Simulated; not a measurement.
# As4Ni8Er2, a composed functional: a self-consistent calculation at fixed positions

Program: an electronic-structure code (development build), plane waves with its own PAW datasets. The cell is a crystal's, with a point defect. It was generated, and needn't be a real material.

## Input

Lengths are in Å, energies in eV and positions fractional. Keys for the starting density, mixing and convergence are left out.

```yaml
crystal:
  lattice:
    - [7.240211, 0.007815, -0.015818]
    - [0.007815, 7.304862, 0.011468]
    - [-0.008236, 0.005971, 3.722335]
  atoms:
    - { symbol: As, position: [0.208042, 0.760086, 0.983383] }
    - { symbol: Ni, position: [0.714201, 0.711354, 0.459965] }
    - { symbol: As, position: [0.781007, 0.231612, 0.988979] }
    - { symbol: As, position: [0.280111, 0.257696, 0.526229] }
    - { symbol: Er, position: [0.050996, 0.984954, 0.540519] }
    - { symbol: Er, position: [0.491934, 0.513051, 0.994302] }
    - { symbol: As, position: [0.373527, 0.122006, 0.948685] }
    - { symbol: Ni, position: [0.398103, 0.880799, 0.490581] }
    - { symbol: Ni, position: [0.652822, 0.905372, 0.032949] }
    - { symbol: Ni, position: [0.568346, 0.148261, 0.569249] }
    - { symbol: Ni, position: [0.84703, 0.39837, 0.502891] }
    - { symbol: Ni, position: [0.922237, 0.642646, 0.029128] }
    - { symbol: Ni, position: [0.154859, 0.580908, 0.416264] }
    - { symbol: Ni, position: [0.12571, 0.36135, 0.985316] }
kpoints:
  mp_grid: { grid: [3, 3, 5], shift: [0.5, 0.5, 0.5] }
magnetization:
  spin_polarized: false
scf:
  occupations: { method: fermi_dirac }
  lower_state_search: "off"
hamiltonian:
  pseudopotentials: { kind: paw }
  xc: { exchange: { b88: 0.47, slater: 0.53 }, correlation: pbe }
basis:
  ecutwfc: 420
```

## Result

- Free energy: -89411.7254 eV per cell, -6386.5518 eV per atom (its zero depends on the PAW datasets)
- Energy extrapolated to zero smearing: -89411.0567 eV per cell
- Valence electrons: 248
- k-points at the start of the run: 23
- Spin: not polarised

Electrons near each atom are the smooth valence density's integral over a sphere (radii in Å: As 1.40, Ni 1.38, Er 1.40). The spheres may overlap, only waves up to 11 Å⁻¹ are summed, and the values aren't ionic charges.

| Atom | Electrons |
|---|---|
| As 1 | 14.78 |
| Ni 2 | 17.83 |
| As 3 | 14.44 |
| As 4 | 15.33 |
| Er 5 | 20.27 |
| Er 6 | 20.11 |
| As 7 | 15.40 |
| Ni 8 | 17.94 |
| Ni 9 | 17.77 |
| Ni 10 | 18.53 |
| Ni 11 | 17.90 |
| Ni 12 | 17.93 |
| Ni 13 | 18.20 |
| Ni 14 | 18.10 |

Long-wave Fourier components of the smooth valence density, as its integral over the cell times exp(-iG·r), in electrons:

| h k l | d, Å | Re | Im |
|---|---|---|---|
| 0 1 0 | 7.305 | -5.83 | 2.74 |
| 1 0 0 | 7.240 | -3.32 | -7.27 |
| 1 1 0 | 5.148 | -31.1 | 2.86 |
| 1 -1 0 | 5.137 | -22.0 | -7.66 |
| 0 0 1 | 3.722 | -3.85 | 2.30 |
| 0 2 0 | 3.652 | -5.29 | -1.71 |
| 2 0 0 | 3.620 | -8.41 | -13.9 |
| 0 1 1 | 3.321 | 0.93 | 15.2 |
| 1 0 -1 | 3.316 | -9.04 | 10.1 |
| 0 1 -1 | 3.312 | -40.1 | -13.0 |
| 1 0 1 | 3.304 | 0.25 | -3.35 |
| 1 2 0 | 3.264 | 3.85 | -2.30 |
| 1 -2 0 | 3.258 | -2.09 | -14.0 |
| 2 1 0 | 3.246 | 17.9 | -6.63 |

This state isn't known to be the ground state.
